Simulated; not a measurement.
# Re2B4, PBE: a self-consistent calculation at fixed positions

Program: an electronic-structure code (development build), plane waves with its own PAW datasets. The cell is disordered. It was generated, and needn't be a real material.

## Input

Lengths are in Å, energies in eV and positions fractional. Keys for the starting density, mixing and convergence are left out.

```yaml
crystal:
  lattice:
    - [3.638082, -0.189696, 0.053954]
    - [0.198249, 3.578843, 0.164115]
    - [0.001917, -0.141154, 4.576423]
  atoms:
    - { symbol: Re, position: [0.892037, 0.710272, 0.508178] }
    - { symbol: Re, position: [0.382607, 0.885333, 0.908499] }
    - { symbol: B, position: [0.882992, 0.210198, 0.795617] }
    - { symbol: B, position: [0.093826, 0.397656, 0.118089] }
    - { symbol: B, position: [0.593311, 0.399745, 0.164842] }
    - { symbol: B, position: [0.392145, 0.029746, 0.384984] }
kpoints:
  mp_grid: { grid: [5, 5, 4], shift: [0.0, 0.0, 0.0] }
magnetization:
  spin_polarized: false
scf:
  occupations: { method: fermi_dirac }
  lower_state_search: "off"
hamiltonian:
  pseudopotentials: { kind: paw }
  xc: pbe
basis:
  ecutwfc: 420
```

## Result

- Free energy: -22356.7644 eV per cell, -3726.1274 eV per atom (its zero depends on the PAW datasets)
- Energy extrapolated to zero smearing: -22356.7187 eV per cell
- Valence electrons: 42
- k-points at the start of the run: 51
- Spin: not polarised

Electrons near each atom are the smooth valence density's integral over a sphere (radii in Å: Re 1.40, B 1.15). The spheres may overlap, only waves up to 11 Å⁻¹ are summed, and the values aren't ionic charges.

| Atom | Electrons |
|---|---|
| Re 1 | 14.05 |
| Re 2 | 14.12 |
| B 3 | 3.22 |
| B 4 | 3.27 |
| B 5 | 3.30 |
| B 6 | 3.08 |

Long-wave Fourier components of the smooth valence density, as its integral over the cell times exp(-iG·r), in electrons:

| h k l | d, Å | Re | Im |
|---|---|---|---|
| 0 0 1 | 4.577 | -0.16 | 4.17 |
| 1 0 0 | 3.643 | 0.35 | -0.32 |
| 0 1 0 | 3.588 | 4.23 | 11.8 |
| 1 0 1 | 2.874 | -8.36 | -9.70 |
| 0 1 1 | 2.844 | 1.42 | -0.22 |
| 1 0 -1 | 2.827 | -10.9 | -7.57 |
| 0 1 -1 | 2.804 | 7.86 | -8.31 |
| 1 1 0 | 2.561 | -6.17 | -3.79 |
| 1 -1 0 | 2.551 | -5.15 | -6.10 |
| 0 0 2 | 2.289 | 7.19 | 4.39 |
| 1 1 1 | 2.257 | 7.44 | -7.58 |
| 1 -1 1 | 2.230 | -7.48 | 2.78 |
| 1 -1 -1 | 2.228 | -5.84 | 8.55 |
| 1 1 -1 | 2.214 | 1.35 | -7.89 |

This state isn't known to be the ground state.
